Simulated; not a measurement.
# Hg, a composed functional: a self-consistent calculation at fixed positions

Program: an electronic-structure code (development build), plane waves with its own PAW datasets. The cell is a known structure type with other elements put in, at an estimated volume. It was generated, and needn't be a real material.

## Input

Lengths are in Å, energies in eV and positions fractional. Keys for the starting density, mixing and convergence are left out.

```yaml
crystal:
  lattice:
    - [0.0, 2.360958, 2.360958]
    - [2.360958, 0.0, 2.360958]
    - [2.360958, 2.360958, 0.0]
  atoms:
    - { symbol: Hg, position: [0.0, 0.0, 0.0] }
kpoints:
  mp_grid: { grid: [7, 7, 7], shift: [0.0, 0.0, 0.0] }
magnetization:
  spin_polarized: false
scf:
  occupations: { method: fermi_dirac }
  lower_state_search: "off"
hamiltonian:
  pseudopotentials: { kind: paw }
  xc: { exchange: slater, correlation: pbe }
basis:
  ecutwfc: 420
```

## Result

- Free energy: -13427.7424 eV per cell, -13427.7424 eV per atom (its zero depends on the PAW datasets)
- Energy extrapolated to zero smearing: -13427.7338 eV per cell
- Valence electrons: 20
- k-points at the start of the run: 20
- Spin: not polarised

Electrons near each atom are the smooth valence density's integral over a sphere (radii in Å: Hg 1.40). The spheres may overlap, only waves up to 11 Å⁻¹ are summed, and the values aren't ionic charges.

| Atom | Electrons |
|---|---|
| Hg 1 | 18.42 |

Long-wave Fourier components of the smooth valence density, as its integral over the cell times exp(-iG·r), in electrons:

| h k l | d, Å | Re | Im |
|---|---|---|---|
| 0 0 1 | 2.726 | 11.4 | 0.00 |
| 0 1 0 | 2.726 | 11.4 | 0.00 |
| 1 0 0 | 2.726 | 11.4 | 0.00 |
| 1 1 1 | 2.726 | 11.4 | 0.00 |
| 0 1 1 | 2.361 | 9.77 | 0.00 |
| 1 0 1 | 2.361 | 9.77 | 0.00 |
| 1 1 0 | 2.361 | 9.77 | 0.00 |
| 0 1 -1 | 1.669 | 5.57 | 0.00 |
| 1 0 -1 | 1.669 | 5.57 | 0.00 |
| 1 1 2 | 1.669 | 5.57 | 0.00 |
| 1 2 1 | 1.669 | 5.57 | 0.00 |
| 1 -1 0 | 1.669 | 5.57 | 0.00 |
| 2 1 1 | 1.669 | 5.57 | 0.00 |
| 0 1 2 | 1.424 | 3.73 | 0.00 |

This state isn't known to be the ground state.
